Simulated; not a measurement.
# S, a composed functional: a self-consistent calculation at fixed positions

Program: an electronic-structure code (development build), plane waves with its own PAW datasets. The system is an isolated atom, molecule or cluster in a periodic box.

## Input

Lengths are in Å, energies in eV and positions fractional. Keys for the starting density, mixing and convergence are left out.

```yaml
crystal:
  lattice:
    - [7.440289, 0.0, 0.0]
    - [0.0, 7.238567, 0.0]
    - [0.0, 0.0, 7.845381]
  atoms:
    - { symbol: S, position: [0.5, 0.5, 0.5], spin: 0.81 }
kpoints:
  mp_grid: { grid: [1, 1, 1], shift: [0.0, 0.0, 0.0] }
magnetization:
  spin_polarized: true
scf:
  occupations: { method: fermi_dirac }
hamiltonian:
  pseudopotentials: { kind: paw }
  xc: { exchange: rpw86, correlation: vwn5 }
basis:
  ecutwfc: 420
```

## Result

- Free energy: -930.9721 eV per cell, -930.9721 eV per atom (its zero depends on the PAW datasets)
- Energy extrapolated to zero smearing: -930.9008 eV per cell
- Valence electrons: 6
- k-points at the start of the run: 1
- Spin: collinear
- Total spin moment of the cell: about 2.0 μB

Electrons near each atom are the smooth valence density's integral over a sphere (radii in Å: S 1.32). The spheres may overlap, only waves up to 11 Å⁻¹ are summed, and the values aren't ionic charges. The spin moments are the program's own, from other spheres that don't overlap.

| Atom | Electrons | Spin moment, μB |
|---|---|---|
| S 1 | 4.71 | 2.00 |

Long-wave Fourier components of the smooth valence density, as its integral over the cell times exp(-iG·r), in electrons:

| h k l | d, Å | Re | Im |
|---|---|---|---|
| 0 0 1 | 7.845 | -5.19 | 0.00 |
| 1 0 0 | 7.440 | -5.20 | 0.00 |
| 0 1 0 | 7.239 | -5.16 | 0.00 |
| 1 0 1 | 5.399 | 4.51 | 0.00 |
| 1 0 -1 | 5.399 | 4.51 | 0.00 |
| 0 1 1 | 5.320 | 4.48 | 0.00 |
| 0 1 -1 | 5.320 | 4.48 | 0.00 |
| 1 1 0 | 5.188 | 4.49 | 0.00 |
| 1 -1 0 | 5.188 | 4.49 | 0.00 |
| 1 1 1 | 4.328 | -3.91 | 0.00 |
| 1 1 -1 | 4.328 | -3.91 | 0.00 |
| 1 -1 1 | 4.328 | -3.91 | 0.00 |
| 1 -1 -1 | 4.328 | -3.91 | 0.00 |
| 0 0 2 | 3.923 | 3.40 | 0.00 |

This state isn't known to be the ground state.
